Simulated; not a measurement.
# F6Rb2Th, r2SCAN: a self-consistent calculation at fixed positions

Program: an electronic-structure code (development build), plane waves with its own PAW datasets. The cell is disordered. It was generated, and needn't be a real material.

## Input

Lengths are in Å, energies in eV and positions fractional. Keys for the starting density, mixing and convergence are left out.

```yaml
crystal:
  lattice:
    - [5.08318, 0.909335, -0.901369]
    - [-0.116763, 6.205743, -0.019561]
    - [-0.177557, 1.137553, 5.072596]
  atoms:
    - { symbol: F, position: [0.720149, 0.015534, 0.57974] }
    - { symbol: F, position: [0.109492, 0.072399, 0.71605] }
    - { symbol: F, position: [0.847605, 0.235861, 0.504672] }
    - { symbol: Rb, position: [0.499923, 0.54896, 0.134449] }
    - { symbol: Rb, position: [0.032037, 0.592518, 0.577457] }
    - { symbol: F, position: [0.943992, 0.965624, 0.932588] }
    - { symbol: F, position: [0.47521, 0.130135, 0.733925] }
    - { symbol: F, position: [0.701378, 0.848733, 0.856118] }
    - { symbol: Th, position: [0.267145, 0.061636, 0.282852] }
kpoints:
  mp_grid: { grid: [4, 3, 4], shift: [0.0, 0.0, 0.0] }
magnetization:
  spin_polarized: false
scf:
  occupations: { method: gaussian, width: 0.2791 }
  lower_state_search: "off"
hamiltonian:
  pseudopotentials: { kind: paw }
  xc: r2scan
basis:
  ecutwfc: 500
```

## Result

- Free energy: -24642.4815 eV per cell, -2738.0535 eV per atom (its zero depends on the PAW datasets)
- Energy extrapolated to zero smearing: -24642.3563 eV per cell
- Valence electrons: 72
- k-points at the start of the run: 26
- Spin: not polarised

Electrons near each atom are the smooth valence density's integral over a sphere (radii in Å: F 0.96, Rb 1.40, Th 1.40). The spheres may overlap, only waves up to 11 Å⁻¹ are summed, and the values aren't ionic charges.

| Atom | Electrons |
|---|---|
| F 1 | 6.81 |
| F 2 | 6.83 |
| F 3 | 6.80 |
| Rb 4 | 7.54 |
| Rb 5 | 7.50 |
| F 6 | 6.79 |
| F 7 | 6.75 |
| F 8 | 6.80 |
| Th 9 | 8.37 |

Long-wave Fourier components of the smooth valence density, as its integral over the cell times exp(-iG·r), in electrons:

| h k l | d, Å | Re | Im |
|---|---|---|---|
| 0 1 0 | 5.940 | 23.1 | -5.43 |
| 1 0 0 | 5.069 | 4.21 | 6.00 |
| 0 0 1 | 4.972 | -7.22 | 14.7 |
| 0 1 1 | 4.385 | 0.21 | 25.3 |
| 1 1 0 | 4.300 | 0.07 | 3.09 |
| 1 0 -1 | 3.978 | 1.78 | -7.77 |
| 1 -1 0 | 3.526 | 7.07 | 3.34 |
| 0 1 -1 | 3.418 | -1.26 | -3.73 |
| 1 -1 -1 | 3.373 | 21.9 | -0.45 |
| 1 1 1 | 3.263 | -7.33 | -7.85 |
| 1 1 -1 | 3.242 | 12.5 | 7.03 |
| 1 0 1 | 3.235 | -12.9 | 3.05 |
| 0 2 0 | 2.970 | 13.3 | -12.8 |
| 0 2 1 | 2.884 | 6.51 | 12.0 |

This state isn't known to be the ground state.
